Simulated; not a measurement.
# Lu2Ge2Tb, a composed functional: a self-consistent calculation at fixed positions

Program: an electronic-structure code (development build), plane waves with its own PAW datasets. The cell is a known structure type with other elements put in, at an estimated volume. It was generated, and needn't be a real material.

## Input

Lengths are in Å, energies in eV and positions fractional. Keys for the starting density, mixing and convergence are left out.

```yaml
crystal:
  lattice:
    - [0.0, 4.584478, 0.0]
    - [4.584478, 0.0, 0.0]
    - [2.292239, 2.292239, -5.330638]
  atoms:
    - { symbol: Lu, position: [0.75, 0.25, 0.5] }
    - { symbol: Lu, position: [0.25, 0.75, 0.5] }
    - { symbol: Ge, position: [0.38, 0.38, 0.24] }
    - { symbol: Ge, position: [0.62, 0.62, 0.76] }
    - { symbol: Tb, position: [0.0, 0.0, 0.0] }
kpoints:
  mp_grid: { grid: [4, 4, 4], shift: [0.0, 0.0, 0.0] }
magnetization:
  spin_polarized: false
scf:
  occupations: { method: fermi_dirac }
  lower_state_search: "off"
hamiltonian:
  pseudopotentials: { kind: paw }
  xc: { exchange: { pbe: 0.63, slater: 0.37 }, correlation: pbe }
basis:
  ecutwfc: 420
```

## Result

- Free energy: -47566.7758 eV per cell, -9513.3552 eV per atom (its zero depends on the PAW datasets)
- Energy extrapolated to zero smearing: -47566.3278 eV per cell
- Valence electrons: 97
- k-points at the start of the run: 13
- Spin: not polarised

Electrons near each atom are the smooth valence density's integral over a sphere (radii in Å: Lu 1.40, Ge 1.40, Tb 1.40). The spheres may overlap, only waves up to 11 Å⁻¹ are summed, and the values aren't ionic charges.

| Atom | Electrons |
|---|---|
| Lu 1 | 23.20 |
| Lu 2 | 23.20 |
| Ge 3 | 13.27 |
| Ge 4 | 13.27 |
| Tb 5 | 16.78 |

Long-wave Fourier components of the smooth valence density, as its integral over the cell times exp(-iG·r), in electrons:

| h k l | d, Å | Re | Im |
|---|---|---|---|
| 0 0 1 | 5.331 | -26.3 | 0.00 |
| 0 1 0 | 4.212 | -2.31 | 0.00 |
| 0 1 1 | 4.212 | -2.31 | 0.00 |
| 1 0 0 | 4.212 | -2.31 | 0.00 |
| 1 0 1 | 4.212 | -2.31 | 0.00 |
| 1 1 1 | 3.242 | -3.26 | 0.00 |
| 1 -1 0 | 3.242 | -3.26 | 0.00 |
| 0 1 2 | 2.809 | 23.0 | 0.00 |
| 0 1 -1 | 2.809 | 23.0 | 0.00 |
| 1 0 2 | 2.809 | 23.0 | 0.00 |
| 1 0 -1 | 2.809 | 23.0 | 0.00 |
| 1 1 0 | 2.770 | 44.7 | 0.00 |
| 1 1 2 | 2.770 | 44.7 | 0.00 |
| 1 -1 1 | 2.770 | 44.7 | 0.00 |

This state isn't known to be the ground state.
